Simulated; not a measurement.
# YbAgK2F6, r2SCAN: a self-consistent calculation at fixed positions

Program: an electronic-structure code (development build), plane waves with its own PAW datasets. The cell is a known structure type with other elements put in, at an estimated volume. It was generated, and needn't be a real material.

## Input

Lengths are in Å, energies in eV and positions fractional. Keys for the starting density, mixing and convergence are left out.

```yaml
crystal:
  lattice:
    - [0.0, 4.48478761, 4.48478761]
    - [4.48478761, 0.0, 4.48478761]
    - [4.48478761, 4.48478761, 0.0]
  atoms:
    - { symbol: Yb, position: [0.0, 0.0, 0.0], spin: 1.0 }
    - { symbol: Ag, position: [0.5, 0.5, 0.5] }
    - { symbol: K, position: [0.25, 0.25, 0.25] }
    - { symbol: K, position: [0.75, 0.75, 0.75] }
    - { symbol: F, position: [0.75976704, 0.24023296, 0.24023296] }
    - { symbol: F, position: [0.24023296, 0.75976704, 0.75976704] }
    - { symbol: F, position: [0.24023296, 0.75976704, 0.24023296] }
    - { symbol: F, position: [0.75976704, 0.24023296, 0.75976704] }
    - { symbol: F, position: [0.24023296, 0.24023296, 0.75976704] }
    - { symbol: F, position: [0.75976704, 0.75976704, 0.24023296] }
kpoints:
  mp_grid: { grid: [4, 4, 4], shift: [0.0, 0.0, 0.0] }
magnetization:
  spin_polarized: true
scf:
  occupations: { method: fermi_dirac }
hamiltonian:
  pseudopotentials: { kind: paw }
  xc: r2scan
basis:
  ecutwfc: 500
```

## Result

- Free energy: -29366.0768 eV per cell, -2936.6077 eV per atom (its zero depends on the PAW datasets)
- Energy extrapolated to zero smearing: -29366.0496 eV per cell
- Valence electrons: 103
- k-points at the start of the run: 36 (the crystal's symmetry wasn't imposed)
- Spin: collinear
- Total spin moment of the cell: about 1.0 μB

Electrons near each atom are the smooth valence density's integral over a sphere (radii in Å: Yb 1.40, Ag 1.40, K 1.40, F 0.96). The spheres may overlap, only waves up to 11 Å⁻¹ are summed, and the values aren't ionic charges. The spin moments are the program's own, from other spheres that don't overlap.

| Atom | Electrons | Spin moment, μB |
|---|---|---|
| Yb 1 | 22.18 | 0.86 |
| Ag 2 | 17.91 | 0.06 |
| K 3 | 7.77 | 0.00 |
| K 4 | 7.77 | 0.00 |
| F 5 | 6.73 | 0.01 |
| F 6 | 6.73 | 0.01 |
| F 7 | 6.73 | 0.01 |
| F 8 | 6.73 | 0.01 |
| F 9 | 6.73 | 0.01 |
| F 10 | 6.73 | 0.01 |

Long-wave Fourier components of the smooth valence density, as its integral over the cell times exp(-iG·r), in electrons:

| h k l | d, Å | Re | Im |
|---|---|---|---|
| 0 0 1 | 5.179 | 6.46 | 0.00 |
| 0 1 0 | 5.179 | 6.47 | 0.00 |
| 1 0 0 | 5.179 | 6.46 | 0.00 |
| 1 1 1 | 5.179 | 6.46 | 0.00 |
| 0 1 1 | 4.485 | 34.9 | 0.00 |
| 1 0 1 | 4.485 | 34.9 | 0.00 |
| 1 1 0 | 4.485 | 34.9 | 0.00 |
| 0 1 -1 | 3.171 | 29.3 | 0.00 |
| 1 0 -1 | 3.171 | 29.3 | 0.00 |
| 1 1 2 | 3.171 | 29.3 | 0.00 |
| 1 -1 0 | 3.171 | 29.3 | 0.00 |
| 1 2 1 | 3.171 | 29.3 | 0.00 |
| 2 1 1 | 3.171 | 29.3 | 0.00 |
| 0 1 2 | 2.704 | 2.91 | 0.00 |

This state isn't known to be the ground state.
